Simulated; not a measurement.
# Pb2V2Te6Y2, PBE: a self-consistent calculation at fixed positions

Program: an electronic-structure code (development build), plane waves with its own PAW datasets. The cell is a known structure type with other elements put in, then strained and with its atoms displaced. It was generated, and needn't be a real material.

## Input

Lengths are in Å, energies in eV and positions fractional. Keys for the starting density, mixing and convergence are left out.

```yaml
crystal:
  lattice:
    - [4.479727, -0.077592, 0.143917]
    - [2.3695, -7.393781, -0.091643]
    - [-0.369095, -0.251132, -11.405116]
  atoms:
    - { symbol: Pb, position: [0.429695, 0.070336, 0.754508] }
    - { symbol: Pb, position: [0.527388, 0.941347, 0.250184] }
    - { symbol: V, position: [0.751874, 0.515904, 0.769474] }
    - { symbol: V, position: [0.279599, 0.489564, 0.261976] }
    - { symbol: Te, position: [0.339023, 0.267556, 0.93262] }
    - { symbol: Te, position: [0.635793, 0.735177, 0.422269] }
    - { symbol: Te, position: [0.647821, 0.755007, 0.075166] }
    - { symbol: Te, position: [0.366984, 0.258814, 0.561727] }
    - { symbol: "Y", position: [0.959398, 0.996082, 0.990711] }
    - { symbol: "Y", position: [0.949068, 0.003547, 0.497753] }
    - { symbol: Te, position: [0.064005, 0.851897, 0.752503] }
    - { symbol: Te, position: [0.929556, 0.14943, 0.23489] }
kpoints:
  mp_grid: { grid: [4, 3, 2], shift: [0.5, 0.5, 0.0] }
magnetization:
  spin_polarized: false
scf:
  occupations: { method: fermi_dirac }
  lower_state_search: "off"
hamiltonian:
  pseudopotentials: { kind: paw }
  xc: pbe
basis:
  ecutwfc: 420
```

## Result

- Free energy: -79205.7671 eV per cell, -6600.4806 eV per atom (its zero depends on the PAW datasets)
- Energy extrapolated to zero smearing: -79205.3021 eV per cell
- Valence electrons: 172
- k-points at the start of the run: 12
- Spin: not polarised

Electrons near each atom are the smooth valence density's integral over a sphere (radii in Å: Pb 1.40, V 1.40, Te 1.40, Y 1.40). The spheres may overlap, only waves up to 11 Å⁻¹ are summed, and the values aren't ionic charges.

| Atom | Electrons |
|---|---|
| Pb 1 | 12.45 |
| Pb 2 | 12.59 |
| V 3 | 11.49 |
| V 4 | 11.48 |
| Te 5 | 14.26 |
| Te 6 | 14.32 |
| Te 7 | 14.33 |
| Te 8 | 14.26 |
| Y 9 | 8.96 |
| Y 10 | 8.88 |
| Te 11 | 14.27 |
| Te 12 | 14.27 |

Long-wave Fourier components of the smooth valence density, as its integral over the cell times exp(-iG·r), in electrons:

| h k l | d, Å | Re | Im |
|---|---|---|---|
| 0 0 1 | 11.378 | 2.53 | -1.60 |
| 0 1 0 | 7.346 | 31.6 | -0.47 |
| 0 1 1 | 6.305 | 10.3 | -0.24 |
| 0 1 -1 | 6.046 | -7.15 | 0.25 |
| 0 0 2 | 5.689 | -20.3 | 5.08 |
| 0 1 2 | 4.601 | -1.90 | -7.99 |
| 0 1 -2 | 4.401 | 1.62 | 2.77 |
| 1 1 0 | 4.322 | -21.1 | 2.99 |
| 1 0 0 | 4.233 | -14.3 | 1.78 |
| 1 1 -1 | 4.109 | 5.62 | -1.02 |
| 1 0 -1 | 4.069 | -8.12 | -3.19 |
| 1 1 1 | 3.975 | -8.33 | -3.10 |
| 1 0 1 | 3.873 | 14.4 | 5.78 |
| 0 0 3 | 3.793 | -6.39 | -0.39 |

This state isn't known to be the ground state.
